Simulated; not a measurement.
# Ca4Ti7, a composed functional: a self-consistent calculation at fixed positions

Program: an electronic-structure code (development build), plane waves with its own PAW datasets. The cell is a crystal's, with a point defect. It was generated, and needn't be a real material.

## Input

Lengths are in Å, energies in eV and positions fractional. Keys for the starting density, mixing and convergence are left out.

```yaml
crystal:
  lattice:
    - [3.083092, 5.467473, -0.069234]
    - [-3.055891, 5.451768, -0.098876]
    - [0.048085, -0.157452, 10.241176]
  atoms:
    - { symbol: Ca, position: [0.337081, 0.333622, 0.063366] }
    - { symbol: Ca, position: [0.669233, 0.671903, 0.557236] }
    - { symbol: Ca, position: [0.347846, 0.32737, 0.437286] }
    - { symbol: Ca, position: [0.674628, 0.643629, 0.937865] }
    - { symbol: Ti, position: [0.002228, 0.99867, 0.998867] }
    - { symbol: Ti, position: [0.013839, 0.99392, 0.501435] }
    - { symbol: Ti, position: [0.163422, 0.661046, 0.74904] }
    - { symbol: Ti, position: [0.340802, 0.833392, 0.252086] }
    - { symbol: Ti, position: [0.178062, 0.167599, 0.754151] }
    - { symbol: Ti, position: [0.818893, 0.341101, 0.2545] }
    - { symbol: Ti, position: [0.65278, 0.16801, 0.751952] }
kpoints:
  mp_grid: { grid: [4, 4, 2], shift: [0.0, 0.5, 0.0] }
magnetization:
  spin_polarized: false
scf:
  occupations: { method: cold, width: 0.0234 }
  lower_state_search: "off"
hamiltonian:
  pseudopotentials: { kind: paw }
  xc: { exchange: r2scan, correlation: pbesol }
basis:
  ecutwfc: 500
```

## Result

- Free energy: -24844.5189 eV per cell, -2258.5926 eV per atom (its zero depends on the PAW datasets)
- Energy extrapolated to zero smearing: -24844.5188 eV per cell
- Valence electrons: 124
- k-points at the start of the run: 16
- Spin: not polarised

Electrons near each atom are the smooth valence density's integral over a sphere (radii in Å: Ca 1.40, Ti 1.40). The spheres may overlap, only waves up to 11 Å⁻¹ are summed, and the values aren't ionic charges.

| Atom | Electrons |
|---|---|
| Ca 1 | 8.32 |
| Ca 2 | 8.33 |
| Ca 3 | 8.32 |
| Ca 4 | 8.33 |
| Ti 5 | 10.45 |
| Ti 6 | 10.44 |
| Ti 7 | 10.48 |
| Ti 8 | 10.45 |
| Ti 9 | 10.47 |
| Ti 10 | 10.44 |
| Ti 11 | 10.48 |

Long-wave Fourier components of the smooth valence density, as its integral over the cell times exp(-iG·r), in electrons:

| h k l | d, Å | Re | Im |
|---|---|---|---|
| 0 0 1 | 10.237 | -0.23 | 11.2 |
| 1 1 0 | 5.458 | 18.3 | -8.10 |
| 1 0 0 | 5.363 | 6.37 | -8.99 |
| 0 1 0 | 5.339 | 7.81 | -8.86 |
| 0 0 2 | 5.119 | -7.18 | 1.74 |
| 1 1 -1 | 4.879 | 16.5 | 6.46 |
| 0 1 -1 | 4.780 | -0.04 | -5.89 |
| 1 0 -1 | 4.763 | 0.75 | -5.26 |
| 1 1 1 | 4.756 | -15.4 | -6.20 |
| 1 0 1 | 4.737 | 0.56 | 5.79 |
| 0 1 1 | 4.689 | -1.80 | 3.51 |
| 1 1 -2 | 3.792 | -4.58 | 4.85 |
| 0 1 -2 | 3.739 | 2.35 | 7.95 |
| 1 0 -2 | 3.715 | 5.46 | 7.31 |

This state isn't known to be the ground state.
